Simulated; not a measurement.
# Pd3Lu, r2SCAN: a self-consistent calculation at fixed positions

Program: an electronic-structure code (development build), plane waves with its own PAW datasets. The cell is a crystal's, with a point defect. It was generated, and needn't be a real material.

## Input

Lengths are in Å, energies in eV and positions fractional. Keys for the starting density, mixing and convergence are left out.

```yaml
crystal:
  lattice:
    - [4.08228, 0.023154, 0.013411]
    - [0.023154, 4.176524, 0.022175]
    - [0.013411, 0.022175, 4.140205]
  atoms:
    - { symbol: Pd, position: [0.953914, 0.438241, 0.541939] }
    - { symbol: Lu, position: [0.478126, 0.073432, 0.482215] }
    - { symbol: Pd, position: [0.432653, 0.44884, 0.989973] }
    - { symbol: Pd, position: [0.933629, 0.011172, 0.995018] }
kpoints:
  mp_grid: { grid: [5, 4, 4], shift: [0.0, 0.5, 0.0] }
magnetization:
  spin_polarized: false
scf:
  occupations: { method: methfessel_paxton, width: 0.1332 }
  lower_state_search: "off"
hamiltonian:
  pseudopotentials: { kind: paw }
  xc: r2scan
basis:
  ecutwfc: 500
```

## Result

- Free energy: -35703.3403 eV per cell, -8925.8351 eV per atom (its zero depends on the PAW datasets)
- Energy extrapolated to zero smearing: -35703.3411 eV per cell
- Valence electrons: 79
- k-points at the start of the run: 40
- Spin: not polarised

Electrons near each atom are the smooth valence density's integral over a sphere (radii in Å: Pd 1.40, Lu 1.40). The spheres may overlap, only waves up to 11 Å⁻¹ are summed, and the values aren't ionic charges.

| Atom | Electrons |
|---|---|
| Pd 1 | 17.49 |
| Lu 2 | 23.18 |
| Pd 3 | 17.44 |
| Pd 4 | 17.40 |

Long-wave Fourier components of the smooth valence density, as the integral over the cell of the density times exp(-iG·r), in electrons:

| h k l | d, Å | Re | Im |
|---|---|---|---|
| 0 1 0 | 4.176 | 5.48 | -20.0 |
| 0 0 1 | 4.140 | -5.19 | 2.79 |
| 1 0 0 | 4.082 | -6.14 | 1.27 |
| 0 1 1 | 2.956 | -3.72 | 2.55 |
| 1 1 0 | 2.936 | -5.80 | 9.94 |
| 0 1 -1 | 2.925 | -4.81 | 12.1 |
| 1 0 1 | 2.916 | 5.14 | 3.47 |
| 1 -1 0 | 2.903 | -3.86 | -1.93 |
| 1 0 -1 | 2.897 | 7.04 | -5.26 |
| 1 1 1 | 2.408 | 38.4 | 11.1 |
| 1 1 -1 | 2.381 | 34.9 | 10.2 |
| 1 -1 -1 | 2.380 | 39.9 | 12.8 |
| 1 -1 1 | 2.374 | 37.1 | 12.4 |
| 0 2 0 | 2.088 | 27.6 | -1.28 |

This state isn't known to be the ground state.
